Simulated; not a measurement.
# Si2Er2, PBE +U: a self-consistent calculation at fixed positions

Program: an electronic-structure code (development build), plane waves with its own PAW datasets. The cell matches entry 1528129 of the Crystallography Open Database, at 0.974 times its volume per atom.

## Input

Lengths are in Å, energies in eV and positions fractional. Keys for the starting density, mixing and convergence are left out.

```yaml
crystal:
  lattice:
    - [2.07939291, 5.13181281, 0.0]
    - [2.07939291, -5.13181281, 0.0]
    - [0.0, 0.0, -3.74637702]
  atoms:
    - { symbol: Si, position: [0.413, 0.587, 0.75] }
    - { symbol: Si, position: [0.587, 0.413, 0.25] }
    - { symbol: Er, position: [0.142, 0.858, 0.75], spin: 3.0 }
    - { symbol: Er, position: [0.858, 0.142, 0.25], spin: 3.0 }
kpoints:
  mp_grid: { grid: [5, 5, 5], shift: [0.5, 0.5, 0.5] }
magnetization:
  spin_polarized: true
scf:
  occupations: { method: fermi_dirac, width: 0.0358 }
hamiltonian:
  pseudopotentials: { kind: paw }
  xc: pbe
  hubbard:
    projectors: all-electron-ortho-atomic
    sites: [{ species: Er, l: f, u_eff: 2.68 }]
basis:
  ecutwfc: 420
```

## Result

- Free energy: -25447.8978 eV per cell, -6361.9745 eV per atom (its zero depends on the PAW datasets)
- Energy extrapolated to zero smearing: -25447.8871 eV per cell
- Valence electrons: 52
- k-points at the start of the run: 63 (the crystal's symmetry wasn't imposed)
- Spin: collinear
- Total spin moment of the cell: about 5.7 μB

Electrons near each atom are the smooth valence density's integral over a sphere (radii in Å: Si 1.40, Er 1.40). The spheres may overlap, only waves up to 11 Å⁻¹ are summed, and the values aren't ionic charges. The spin moments are the program's own, from other spheres that don't overlap.

| Atom | Electrons | Spin moment, μB |
|---|---|---|
| Si 1 | 3.50 | -0.02 |
| Si 2 | 3.50 | -0.02 |
| Er 3 | 20.00 | 2.86 |
| Er 4 | 20.00 | 2.86 |

Long-wave Fourier components of the smooth valence density, as its integral over the cell times exp(-iG·r), in electrons:

| h k l | d, Å | Re | Im |
|---|---|---|---|
| 1 -1 0 | 5.132 | -5.47 | 0.00 |
| 0 1 0 | 3.854 | 17.6 | 0.00 |
| 1 0 0 | 3.854 | 17.6 | 0.00 |
| 1 -1 1 | 3.026 | 26.2 | 0.00 |
| 1 -1 -1 | 3.026 | -26.2 | 0.00 |
| 0 1 1 | 2.687 | -21.5 | 0.00 |
| 0 1 -1 | 2.687 | 21.5 | 0.00 |
| 1 0 1 | 2.687 | 21.5 | 0.00 |
| 1 0 -1 | 2.687 | -21.5 | 0.00 |
| 1 -2 0 | 2.642 | -23.3 | 0.00 |
| 2 -1 0 | 2.642 | -23.3 | 0.00 |
| 2 -2 0 | 2.566 | -24.2 | 0.00 |
| 1 -2 1 | 2.159 | 10.1 | 0.00 |
| 1 -2 -1 | 2.159 | -10.1 | 0.00 |

This state isn't known to be the ground state. An open f shell has many self-consistent states, and a run often ends in a higher one.
